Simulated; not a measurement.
# TmS2Rb, r2SCAN: a self-consistent calculation at fixed positions

Program: an electronic-structure code (development build), plane waves with its own PAW datasets. The cell is strained, with displaced atoms. It was generated, and needn't be a real material.

## Input

Lengths are in Å, energies in eV and positions fractional. Keys for the starting density, mixing and convergence are left out.

```yaml
crystal:
  lattice:
    - [2.005576, 3.411882, 0.021921]
    - [-1.970163, 3.391437, -0.010101]
    - [-1.921326, 1.136584, 7.517356]
  atoms:
    - { symbol: Tm, position: [0.500944, 0.974793, 0.499123] }
    - { symbol: S, position: [0.258708, 0.451801, 0.707472] }
    - { symbol: S, position: [0.830428, 0.403304, 0.372627] }
    - { symbol: Rb, position: [0.034386, 0.925659, 0.022439] }
kpoints:
  mp_grid: { grid: [5, 6, 3], shift: [0.0, 0.5, 0.0] }
magnetization:
  spin_polarized: false
scf:
  occupations: { method: fermi_dirac }
  lower_state_search: standard
hamiltonian:
  pseudopotentials: { kind: paw }
  xc: r2scan
basis:
  ecutwfc: 500
```

## Result

- Free energy: -18018.1121 eV per cell, -4504.5280 eV per atom (its zero depends on the PAW datasets)
- Energy extrapolated to zero smearing: -18017.9590 eV per cell
- Valence electrons: 44
- k-points at the start of the run: 45
- Spin: not polarised

Electrons near each atom are the smooth valence density's integral over a sphere (radii in Å: Tm 1.40, S 1.32, Rb 1.40). The spheres may overlap, only waves up to 11 Å⁻¹ are summed, and the values aren't ionic charges.

| Atom | Electrons |
|---|---|
| Tm 1 | 21.06 |
| S 2 | 5.36 |
| S 3 | 5.63 |
| Rb 4 | 7.48 |

Long-wave Fourier components of the smooth valence density, as its integral over the cell times exp(-iG·r), in electrons:

| h k l | d, Å | Re | Im |
|---|---|---|---|
| 0 0 1 | 7.531 | -18.9 | 0.20 |
| 0 0 2 | 3.765 | 19.3 | 0.61 |
| 1 0 0 | 3.416 | -10.6 | -1.33 |
| 0 1 1 | 3.372 | -9.64 | -0.67 |
| 1 1 0 | 3.362 | -12.3 | -1.47 |
| 1 0 -1 | 3.283 | 15.2 | -0.34 |
| 0 1 0 | 3.282 | 14.9 | 1.98 |
| 1 1 1 | 3.260 | 15.7 | 3.50 |
| 1 0 1 | 2.963 | 22.8 | -3.47 |
| 1 1 -1 | 2.910 | 23.2 | 5.73 |
| 0 1 2 | 2.908 | 22.4 | 3.14 |
| 0 1 -1 | 2.741 | -9.60 | 1.65 |
| 1 1 2 | 2.722 | -7.23 | -3.83 |
| 1 0 -2 | 2.720 | -8.07 | 1.18 |

This state isn't known to be the ground state.
